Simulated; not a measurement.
# Pr4Pd4Yb4, a composed functional: a self-consistent calculation at fixed positions

Program: an electronic-structure code (development build), plane waves with its own PAW datasets. The cell is a known structure type with other elements put in, at an estimated volume. It was generated, and needn't be a real material.

## Input

Lengths are in Å, energies in eV and positions fractional. Keys for the starting density, mixing and convergence are left out.

```yaml
crystal:
  lattice:
    - [7.373371, 0.0, 0.0]
    - [0.0, 4.616371, 0.0]
    - [0.0, 0.0, 7.870518]
  atoms:
    - { symbol: Pr, position: [0.0, 0.25, 0.7] }
    - { symbol: Pr, position: [0.5, 0.75, 0.2] }
    - { symbol: Pr, position: [0.5, 0.25, 0.8] }
    - { symbol: Pr, position: [0.0, 0.75, 0.3] }
    - { symbol: Pd, position: [0.199, 0.25, 0.09] }
    - { symbol: Pd, position: [0.301, 0.75, 0.59] }
    - { symbol: Pd, position: [0.699, 0.25, 0.41] }
    - { symbol: Pd, position: [0.801, 0.75, 0.91] }
    - { symbol: Yb, position: [0.301, 0.25, 0.41] }
    - { symbol: Yb, position: [0.199, 0.75, 0.91] }
    - { symbol: Yb, position: [0.801, 0.25, 0.09] }
    - { symbol: Yb, position: [0.699, 0.75, 0.59] }
kpoints:
  mp_grid: { grid: [3, 4, 3], shift: [0.5, 0.5, 0.5] }
magnetization:
  spin_polarized: false
scf:
  occupations: { method: fermi_dirac }
  lower_state_search: "off"
hamiltonian:
  pseudopotentials: { kind: paw }
  xc: { exchange: { rpw86: 0.66, b88: 0.34 }, correlation: pbesol }
basis:
  ecutwfc: 420
```

## Result

- Free energy: -111507.8163 eV per cell, -9292.3180 eV per atom (its zero depends on the PAW datasets)
- Energy extrapolated to zero smearing: -111506.7806 eV per cell
- Valence electrons: 220
- k-points at the start of the run: 8
- Spin: not polarised

Electrons near each atom are the smooth valence density's integral over a sphere (radii in Å: Pr 1.40, Pd 1.40, Yb 1.40). The spheres may overlap, only waves up to 11 Å⁻¹ are summed, and the values aren't ionic charges.

| Atom | Electrons |
|---|---|
| Pr 1 | 10.55 |
| Pr 2 | 10.55 |
| Pr 3 | 10.55 |
| Pr 4 | 10.55 |
| Pd 5 | 17.51 |
| Pd 6 | 17.51 |
| Pd 7 | 17.51 |
| Pd 8 | 17.51 |
| Yb 9 | 22.38 |
| Yb 10 | 22.38 |
| Yb 11 | 22.38 |
| Yb 12 | 22.38 |

Long-wave Fourier components of the smooth valence density, as its integral over the cell times exp(-iG·r), in electrons:

| h k l | d, Å | Re | Im |
|---|---|---|---|
| 1 0 1 | 5.381 | 26.9 | 0.00 |
| 1 0 -1 | 5.381 | 26.9 | 0.00 |
| 0 1 1 | 3.982 | -41.0 | 0.00 |
| 0 1 -1 | 3.982 | 41.0 | 0.00 |
| 0 0 2 | 3.935 | 30.8 | 0.00 |
| 2 0 0 | 3.687 | -73.0 | 0.00 |
| 1 1 1 | 3.504 | 15.5 | 0.00 |
| 1 1 -1 | 3.504 | 15.5 | 0.00 |
| 1 -1 1 | 3.504 | -15.5 | 0.00 |
| 1 -1 -1 | 3.504 | -15.5 | 0.00 |
| 1 0 2 | 3.472 | 16.5 | 0.00 |
| 1 0 -2 | 3.472 | -16.5 | 0.00 |
| 2 0 1 | 3.339 | 6.20 | 0.00 |
| 2 0 -1 | 3.339 | -6.20 | 0.00 |

This state isn't known to be the ground state.
